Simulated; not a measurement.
# Eu2Si2F8, PBE: a self-consistent calculation at fixed positions

Program: an electronic-structure code (development build), plane waves with its own PAW datasets. The cell is a known structure type with other elements put in, at an estimated volume. It was generated, and needn't be a real material.

## Input

Lengths are in Å, energies in eV and positions fractional. Keys for the starting density, mixing and convergence are left out.

```yaml
crystal:
  lattice:
    - [3.711567, 3.399465, 0.0]
    - [3.711567, -3.399465, 0.0]
    - [0.0, 0.0, -7.374057]
  atoms:
    - { symbol: Eu, position: [0.6552, 0.3448, 0.75] }
    - { symbol: Eu, position: [0.3448, 0.6552, 0.25] }
    - { symbol: Si, position: [0.1608, 0.8392, 0.75] }
    - { symbol: Si, position: [0.8392, 0.1608, 0.25] }
    - { symbol: F, position: [0.292, 0.708, 0.9154] }
    - { symbol: F, position: [0.708, 0.292, 0.4154] }
    - { symbol: F, position: [0.708, 0.292, 0.0846] }
    - { symbol: F, position: [0.292, 0.708, 0.5846] }
    - { symbol: F, position: [0.1956, 0.1332, 0.75] }
    - { symbol: F, position: [0.8044, 0.8668, 0.25] }
    - { symbol: F, position: [0.1332, 0.1956, 0.25] }
    - { symbol: F, position: [0.8668, 0.8044, 0.75] }
kpoints:
  mp_grid: { grid: [4, 4, 3], shift: [0.5, 0.5, 0.0] }
magnetization:
  spin_polarized: false
scf:
  occupations: { method: fermi_dirac }
  lower_state_search: "off"
hamiltonian:
  pseudopotentials: { kind: paw }
  xc: pbe
basis:
  ecutwfc: 420
```

## Result

- Free energy: -25258.0314 eV per cell, -2104.8360 eV per atom (its zero depends on the PAW datasets)
- Energy extrapolated to zero smearing: -25257.0554 eV per cell
- Valence electrons: 98
- k-points at the start of the run: 12
- Spin: not polarised

Electrons near each atom are the smooth valence density's integral over a sphere (radii in Å: Eu 1.40, Si 1.40, F 0.96). The spheres may overlap, only waves up to 11 Å⁻¹ are summed, and the values aren't ionic charges.

| Atom | Electrons |
|---|---|
| Eu 1 | 14.88 |
| Eu 2 | 14.88 |
| Si 3 | 10.39 |
| Si 4 | 10.39 |
| F 5 | 6.88 |
| F 6 | 6.88 |
| F 7 | 6.88 |
| F 8 | 6.88 |
| F 9 | 6.88 |
| F 10 | 6.88 |
| F 11 | 6.88 |
| F 12 | 6.88 |

Long-wave Fourier components of the smooth valence density, as its integral over the cell times exp(-iG·r), in electrons:

| h k l | d, Å | Re | Im |
|---|---|---|---|
| 0 1 0 | 5.014 | -6.31 | 0.00 |
| 1 0 0 | 5.014 | -6.31 | 0.00 |
| 0 1 1 | 4.146 | 2.85 | 0.00 |
| 0 1 -1 | 4.146 | -2.85 | 0.00 |
| 1 0 1 | 4.146 | -2.85 | 0.00 |
| 1 0 -1 | 4.146 | 2.85 | 0.00 |
| 1 1 0 | 3.712 | 38.0 | 0.00 |
| 0 0 2 | 3.687 | -37.7 | 0.00 |
| 1 -1 0 | 3.400 | -7.71 | 0.00 |
| 1 -1 1 | 3.087 | 23.2 | 0.00 |
| 1 -1 -1 | 3.087 | -23.2 | 0.00 |
| 0 1 2 | 2.970 | -3.46 | 0.00 |
| 0 1 -2 | 2.970 | -3.46 | 0.00 |
| 1 0 2 | 2.970 | -3.46 | 0.00 |

This state isn't known to be the ground state.
